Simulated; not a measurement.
# S6P2Tl2, r2SCAN: a self-consistent calculation at fixed positions

Program: an electronic-structure code (development build), plane waves with its own PAW datasets. The cell is strained, with displaced atoms. It was generated, and needn't be a real material. It carries a charge of +1 e.

## Input

Lengths are in Å, energies in eV and positions fractional. Keys for the starting density, mixing and convergence are left out.

```yaml
crystal:
  lattice:
    - [0.014811, 7.046936, -0.329362]
    - [4.096811, -3.73045, 4.96195]
    - [3.948988, 3.747496, -4.818917]
  atoms:
    - { symbol: S, position: [0.495361, 0.300462, 0.303838] }
    - { symbol: S, position: [0.494345, 0.692485, 0.695186] }
    - { symbol: P, position: [0.337913, 0.344432, 0.665741] }
    - { symbol: P, position: [0.66389, 0.668335, 0.337183] }
    - { symbol: Tl, position: [0.998793, 0.733782, 0.736684] }
    - { symbol: Tl, position: [0.997989, 0.264053, 0.264829] }
    - { symbol: S, position: [0.460788, 0.219281, 0.779522] }
    - { symbol: S, position: [0.972059, 0.220295, 0.781903] }
    - { symbol: S, position: [0.532801, 0.77682, 0.225566] }
    - { symbol: S, position: [0.022562, 0.777919, 0.221478] }
kpoints:
  mp_grid: { grid: [4, 3, 3], shift: [0.5, 0.5, 0.0] }
magnetization:
  spin_polarized: false
scf:
  occupations: { method: gaussian, width: 0.0274 }
  lower_state_search: "off"
hamiltonian:
  pseudopotentials: { kind: paw }
  xc: r2scan
total_charge: 1
basis:
  ecutwfc: 500
```

## Result

- Free energy: -29877.6425 eV per cell, -2987.7643 eV per atom (its zero depends on the PAW datasets)
- Energy extrapolated to zero smearing: -29877.6405 eV per cell
- Valence electrons: 71
- k-points at the start of the run: 18
- Spin: not polarised

Electrons near each atom are the smooth valence density's integral over a sphere (radii in Å: S 1.32, P 1.39, Tl 1.40). The spheres may overlap, only waves up to 11 Å⁻¹ are summed, and the values aren't ionic charges.

| Atom | Electrons |
|---|---|
| S 1 | 5.26 |
| S 2 | 5.36 |
| P 3 | 5.19 |
| P 4 | 5.24 |
| Tl 5 | 11.07 |
| Tl 6 | 11.07 |
| S 7 | 5.17 |
| S 8 | 5.33 |
| S 9 | 5.24 |
| S 10 | 5.38 |

Long-wave Fourier components of the smooth valence density, as the integral over the cell of the density times exp(-iG·r), in electrons:

| h k l | d, Å | Re | Im |
|---|---|---|---|
| 0 1 0 | 6.225 | -5.74 | 0.10 |
| 0 0 1 | 6.011 | -5.47 | -0.03 |
| 1 -1 1 | 5.897 | 8.19 | -0.34 |
| 1 0 0 | 5.397 | 8.13 | -0.08 |
| 1 0 1 | 5.308 | 9.01 | 0.03 |
| 1 -1 0 | 5.273 | 8.47 | 0.24 |
| 0 1 -1 | 4.708 | 8.88 | 0.12 |
| 0 1 1 | 4.021 | -2.95 | -0.50 |
| 1 -2 1 | 3.685 | -2.22 | -0.14 |
| 1 -1 2 | 3.606 | -1.87 | -0.03 |
| 2 -1 1 | 3.512 | 13.3 | 0.31 |
| 1 1 0 | 3.444 | -1.72 | 0.13 |
| 1 0 -1 | 3.361 | -1.60 | 0.02 |
| 1 -2 0 | 3.348 | -12.4 | -0.24 |

This state isn't known to be the ground state.
